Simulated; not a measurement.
# SnH4, PBE: a self-consistent calculation at fixed positions

Program: an electronic-structure code (development build), plane waves with its own PAW datasets. The system is an isolated atom, molecule or cluster in a periodic box.

## Input

Lengths are in Å, energies in eV and positions fractional. Keys for the starting density, mixing and convergence are left out.

```yaml
crystal:
  lattice:
    - [9.988143, 0.0, 0.0]
    - [0.0, 10.100368, 0.0]
    - [0.0, 0.0, 10.153049]
  atoms:
    - { symbol: Sn, position: [0.528192971, 0.467418571, 0.526574657] }
    - { symbol: H, position: [0.618492681, 0.377268395, 0.624689125] }
    - { symbol: H, position: [0.499899032, 0.622731605, 0.596939542] }
    - { symbol: H, position: [0.617322693, 0.500356626, 0.375310875] }
    - { symbol: H, position: [0.381507319, 0.393298478, 0.481270042] }
kpoints:
  mp_grid: { grid: [1, 1, 1], shift: [0.0, 0.0, 0.0] }
magnetization:
  spin_polarized: false
scf:
  occupations: { method: fermi_dirac, width: 0.0123 }
  lower_state_search: "off"
hamiltonian:
  pseudopotentials: { kind: paw }
  xc: pbe
basis:
  ecutwfc: 420
```

## Result

- Free energy: -6086.2499 eV per cell, -1217.2500 eV per atom (its zero depends on the PAW datasets)
- Energy extrapolated to zero smearing: -6086.2499 eV per cell
- Valence electrons: 18
- k-points at the start of the run: 1
- Spin: not polarised

Electrons near each atom are the smooth valence density's integral over a sphere (radii in Å: Sn 1.40, H 0.66). The spheres may overlap, only waves up to 11 Å⁻¹ are summed, and the values aren't ionic charges.

| Atom | Electrons |
|---|---|
| Sn 1 | 12.59 |
| H 2 | 0.70 |
| H 3 | 0.64 |
| H 4 | 0.62 |
| H 5 | 0.66 |

Long-wave Fourier components of the smooth valence density, as its integral over the cell times exp(-iG·r), in electrons:

| h k l | d, Å | Re | Im |
|---|---|---|---|
| 0 0 1 | 10.153 | -16.1 | 2.60 |
| 0 1 0 | 10.100 | -16.0 | -3.25 |
| 1 0 0 | 9.988 | -16.0 | 2.98 |
| 0 1 1 | 7.161 | 14.8 | 0.89 |
| 0 1 -1 | 7.161 | 14.0 | 5.07 |
| 1 0 1 | 7.120 | 14.0 | -4.88 |
| 1 0 -1 | 7.120 | 14.9 | 0.06 |
| 1 1 0 | 7.102 | 14.8 | -0.04 |
| 1 -1 0 | 7.102 | 13.9 | -5.44 |
| 1 1 1 | 5.820 | -13.4 | 2.22 |
| 1 1 -1 | 5.820 | -13.3 | -2.73 |
| 1 -1 1 | 5.820 | -12.2 | 6.38 |
| 1 -1 -1 | 5.820 | -13.3 | 3.19 |
| 0 0 2 | 5.077 | 11.7 | -4.27 |

This state isn't known to be the ground state.
